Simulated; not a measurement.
# O6Os2In2, LDA with spin-orbit coupling: a self-consistent calculation at fixed positions

Program: an electronic-structure code (development build), plane waves with its own PAW datasets. The cell is a known structure type with other elements put in, at an estimated volume. It was generated, and needn't be a real material.

## Input

Lengths are in Å, energies in eV and positions fractional. Keys for the starting density, mixing and convergence are left out.

```yaml
crystal:
  lattice:
    - [1.61615, 2.79925, 0.0]
    - [-1.61615, 2.79925, 0.0]
    - [0.0, 0.0, 11.756393]
  atoms:
    - { symbol: O, position: [0.3333, 0.3334, 0.0861] }
    - { symbol: O, position: [0.6666, 0.6667, 0.5861] }
    - { symbol: O, position: [0.3333, 0.3334, 0.4139] }
    - { symbol: O, position: [0.6667, 0.6667, 0.9139] }
    - { symbol: O, position: [0.0, 0.0, 0.25] }
    - { symbol: O, position: [0.0, 0.0, 0.75] }
    - { symbol: Os, position: [0.3333, 0.3334, 0.25] }
    - { symbol: Os, position: [0.6666, 0.6667, 0.75] }
    - { symbol: In, position: [0.0, 0.0, 0.0] }
    - { symbol: In, position: [0.0, 0.0, 0.5] }
kpoints:
  mp_grid: { grid: [6, 6, 2], shift: [0.0, 0.0, 0.5] }
magnetization:
  noncollinear: true
  spin_orbit: true
scf:
  occupations: { method: fermi_dirac }
hamiltonian:
  pseudopotentials: { kind: paw_fr }
  xc: lda
basis:
  ecutwfc: 420
```

## Result

- Free energy: -36535.0358 eV per cell, -3653.5036 eV per atom (its zero depends on the PAW datasets)
- Energy extrapolated to zero smearing: -36534.9650 eV per cell
- Valence electrons: 94
- k-points at the start of the run: 36
- Spin: spinor wavefunctions, with every site's spin moment under 0.01 μB

Electrons near each atom are the smooth valence density's integral over a sphere (radii in Å: O 0.95, Os 1.40, In 1.40). The spheres may overlap, only waves up to 11 Å⁻¹ are summed, and the values aren't ionic charges.

| Atom | Electrons |
|---|---|
| O 1 | 5.83 |
| O 2 | 5.83 |
| O 3 | 5.83 |
| O 4 | 5.83 |
| O 5 | 6.00 |
| O 6 | 6.00 |
| Os 7 | 16.08 |
| Os 8 | 16.08 |
| In 9 | 11.97 |
| In 10 | 11.97 |

Long-wave Fourier components of the smooth valence density, as its integral over the cell times exp(-iG·r), in electrons:

| h k l | d, Å | Re | Im |
|---|---|---|---|
| 0 0 2 | 5.878 | -5.68 | 0.00 |
| 0 0 4 | 2.939 | 31.2 | 0.00 |
| 0 1 0 | 2.799 | 5.62 | 0.01 |
| 1 0 0 | 2.799 | 5.62 | 0.00 |
| 1 1 0 | 2.799 | 5.62 | 0.00 |
| 0 1 1 | 2.723 | -21.6 | 0.01 |
| 0 1 -1 | 2.723 | 21.6 | -0.01 |
| 1 0 1 | 2.723 | -21.6 | 0.00 |
| 1 0 -1 | 2.723 | 21.6 | 0.01 |
| 1 1 1 | 2.723 | 21.6 | 0.00 |
| 1 1 -1 | 2.723 | -21.6 | 0.00 |
| 0 1 2 | 2.527 | 8.83 | 0.00 |
| 0 1 -2 | 2.527 | 8.83 | 0.00 |
| 1 0 2 | 2.527 | 8.83 | 0.00 |

This state isn't known to be the ground state.
